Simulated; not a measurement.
# Ag2Tl2, a composed functional: a self-consistent calculation at fixed positions

Program: an electronic-structure code (development build), plane waves with its own PAW datasets. The cell is a known structure type with other elements put in, then strained and with its atoms displaced. It was generated, and needn't be a real material.

## Input

Lengths are in Å, energies in eV and positions fractional. Keys for the starting density, mixing and convergence are left out.

```yaml
crystal:
  lattice:
    - [4.535094, 0.066798, 0.106053]
    - [-2.209698, 3.85867, -0.031246]
    - [0.150941, 0.035795, 6.318912]
  atoms:
    - { symbol: Ag, position: [0.906402, 0.887038, 0.032842] }
    - { symbol: Ag, position: [0.905192, 0.931988, 0.499937] }
    - { symbol: Tl, position: [0.328911, 0.736914, 0.229933] }
    - { symbol: Tl, position: [0.627837, 0.261355, 0.682245] }
kpoints:
  mp_grid: { grid: [5, 5, 3], shift: [0.0, 0.5, 0.5] }
magnetization:
  spin_polarized: false
scf:
  occupations: { method: fermi_dirac }
  lower_state_search: "off"
hamiltonian:
  pseudopotentials: { kind: paw }
  xc: { exchange: { b88: 0.89, rpw86: 0.11 }, correlation: pbe }
basis:
  ecutwfc: 420
```

## Result

- Free energy: -38205.1613 eV per cell, -9551.2903 eV per atom (its zero depends on the PAW datasets)
- Energy extrapolated to zero smearing: -38205.1353 eV per cell
- Valence electrons: 64
- k-points at the start of the run: 38
- Spin: not polarised

Electrons near each atom are the smooth valence density's integral over a sphere (radii in Å: Ag 1.40, Tl 1.40). The spheres may overlap, only waves up to 11 Å⁻¹ are summed, and the values aren't ionic charges.

| Atom | Electrons |
|---|---|
| Ag 1 | 18.03 |
| Ag 2 | 18.09 |
| Tl 3 | 11.33 |
| Tl 4 | 11.28 |

Long-wave Fourier components of the smooth valence density, as its integral over the cell times exp(-iG·r), in electrons:

| h k l | d, Å | Re | Im |
|---|---|---|---|
| 0 0 1 | 6.313 | -3.52 | -4.41 |
| 1 0 0 | 3.965 | 14.4 | 15.2 |
| 0 1 0 | 3.891 | 23.2 | 15.7 |
| 1 -1 0 | 3.866 | 16.1 | -1.01 |
| 1 0 1 | 3.430 | -8.79 | -7.08 |
| 1 -1 1 | 3.350 | 10.1 | -2.09 |
| 0 1 1 | 3.327 | 14.2 | 5.14 |
| 0 1 -1 | 3.297 | -18.3 | 9.06 |
| 1 0 -1 | 3.290 | 11.5 | 0.19 |
| 1 -1 -1 | 3.247 | -7.65 | 0.05 |
| 0 0 2 | 3.157 | 13.2 | -12.5 |
| 1 0 2 | 2.527 | 26.7 | 13.7 |
| 1 -1 2 | 2.488 | 24.3 | 0.00 |
| 0 1 2 | 2.464 | 17.9 | 6.23 |

This state isn't known to be the ground state.
